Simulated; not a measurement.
# PrRbTe2, PBE: a self-consistent calculation at fixed positions

Program: an electronic-structure code (development build), plane waves with its own PAW datasets. The cell is a known structure type with other elements put in, then strained and with its atoms displaced. It was generated, and needn't be a real material.

## Input

Lengths are in Å, energies in eV and positions fractional. Keys for the starting density, mixing and convergence are left out.

```yaml
crystal:
  lattice:
    - [4.390756, -0.074335, 0.067573]
    - [-2.259754, 3.969421, -0.071201]
    - [-2.094158, 1.269484, 8.278913]
  atoms:
    - { symbol: Pr, position: [0.992635, 0.972132, 0.98902] }
    - { symbol: Rb, position: [0.448658, 0.485838, 0.475471] }
    - { symbol: Te, position: [0.25207, 0.710115, 0.784892] }
    - { symbol: Te, position: [0.714478, 0.236351, 0.165778] }
kpoints:
  mp_grid: { grid: [5, 5, 2], shift: [0.5, 0.0, 0.5] }
magnetization:
  spin_polarized: false
scf:
  occupations: { method: fermi_dirac }
  lower_state_search: "off"
hamiltonian:
  pseudopotentials: { kind: paw }
  xc: pbe
basis:
  ecutwfc: 420
```

## Result

- Free energy: -24166.2992 eV per cell, -6041.5748 eV per atom (its zero depends on the PAW datasets)
- Energy extrapolated to zero smearing: -24166.0443 eV per cell
- Valence electrons: 54
- k-points at the start of the run: 25
- Spin: not polarised

Electrons near each atom are the smooth valence density's integral over a sphere (radii in Å: Pr 1.40, Rb 1.40, Te 1.40). The spheres may overlap, only waves up to 11 Å⁻¹ are summed, and the values aren't ionic charges.

| Atom | Electrons |
|---|---|
| Pr 1 | 10.50 |
| Rb 2 | 7.47 |
| Te 3 | 14.25 |
| Te 4 | 14.32 |

Long-wave Fourier components of the smooth valence density, as its integral over the cell times exp(-iG·r), in electrons:

| h k l | d, Å | Re | Im |
|---|---|---|---|
| 0 0 1 | 8.321 | 14.3 | 1.28 |
| 0 0 2 | 4.161 | -3.31 | -2.52 |
| 0 1 0 | 3.893 | 0.12 | 0.51 |
| 1 -1 -1 | 3.819 | -1.95 | -1.03 |
| 1 -1 0 | 3.748 | -9.55 | 1.68 |
| 1 0 0 | 3.745 | -0.41 | -1.63 |
| 0 1 1 | 3.729 | -8.13 | -3.77 |
| 1 0 -1 | 3.600 | -9.02 | 1.75 |
| 0 1 -1 | 3.353 | 29.8 | 0.62 |
| 1 0 1 | 3.257 | 27.5 | 7.41 |
| 1 -1 -2 | 3.248 | 26.6 | -8.27 |
| 1 -1 1 | 3.120 | -8.69 | -2.99 |
| 0 1 2 | 3.061 | -8.97 | -5.33 |
| 1 0 -2 | 2.989 | -9.41 | 1.67 |

This state isn't known to be the ground state.
